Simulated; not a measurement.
# Ag3Y3Ge3, PBE: a self-consistent calculation at fixed positions

Program: an electronic-structure code (development build), plane waves with its own PAW datasets. The cell is a known structure type with other elements put in, at an estimated volume. It was generated, and needn't be a real material.

## Input

Lengths are in Å, energies in eV and positions fractional. Keys for the starting density, mixing and convergence are left out.

```yaml
crystal:
  lattice:
    - [3.549582, 6.148053, 0.0]
    - [-3.549582, 6.148053, 0.0]
    - [0.0, 0.0, 4.193828]
  atoms:
    - { symbol: Ag, position: [0.0, 0.0, 0.0] }
    - { symbol: Ag, position: [0.3333, 0.3334, 0.5] }
    - { symbol: Ag, position: [0.6667, 0.6666, 0.5] }
    - { symbol: "Y", position: [0.5856, 0.4144, 0.0] }
    - { symbol: "Y", position: [0.4144, 0.0, 0.0] }
    - { symbol: "Y", position: [0.0, 0.5856, 0.0] }
    - { symbol: Ge, position: [0.2428, 0.7572, 0.5] }
    - { symbol: Ge, position: [0.7572, 0.0, 0.5] }
    - { symbol: Ge, position: [0.0, 0.2428, 0.5] }
kpoints:
  mp_grid: { grid: [3, 3, 4], shift: [0.0, 0.0, 0.5] }
magnetization:
  spin_polarized: false
scf:
  occupations: { method: fermi_dirac, width: 0.1234 }
  lower_state_search: "off"
hamiltonian:
  pseudopotentials: { kind: paw }
  xc: pbe
basis:
  ecutwfc: 420
```

## Result

- Free energy: -47206.3359 eV per cell, -5245.1484 eV per atom (its zero depends on the PAW datasets)
- Energy extrapolated to zero smearing: -47206.2233 eV per cell
- Valence electrons: 132
- k-points at the start of the run: 8
- Spin: not polarised

Electrons near each atom are the smooth valence density's integral over a sphere (radii in Å: Ag 1.40, Y 1.40, Ge 1.40). The spheres may overlap, only waves up to 11 Å⁻¹ are summed, and the values aren't ionic charges.

| Atom | Electrons |
|---|---|
| Ag 1 | 18.32 |
| Ag 2 | 18.31 |
| Ag 3 | 18.31 |
| Y 4 | 8.89 |
| Y 5 | 8.89 |
| Y 6 | 8.89 |
| Ge 7 | 12.94 |
| Ge 8 | 12.94 |
| Ge 9 | 12.94 |

Long-wave Fourier components of the smooth valence density, as its integral over the cell times exp(-iG·r), in electrons:

| h k l | d, Å | Re | Im |
|---|---|---|---|
| 0 1 0 | 6.148 | 7.31 | 0.00 |
| 1 0 0 | 6.148 | 7.33 | 0.00 |
| 1 1 0 | 6.148 | 7.33 | 0.00 |
| 0 0 1 | 4.194 | -27.7 | 0.00 |
| 1 2 0 | 3.550 | 24.9 | 8.36 |
| 1 -1 0 | 3.550 | 24.9 | 8.36 |
| 2 1 0 | 3.550 | 24.9 | -8.36 |
| 0 1 1 | 3.465 | 11.9 | 0.00 |
| 0 1 -1 | 3.465 | 11.9 | 0.00 |
| 1 0 1 | 3.465 | 11.9 | 0.00 |
| 1 0 -1 | 3.465 | 11.9 | 0.00 |
| 1 1 1 | 3.465 | 11.9 | 0.00 |
| 1 1 -1 | 3.465 | 11.9 | 0.00 |
| 0 2 0 | 3.074 | 0.59 | 0.00 |

This state isn't known to be the ground state.
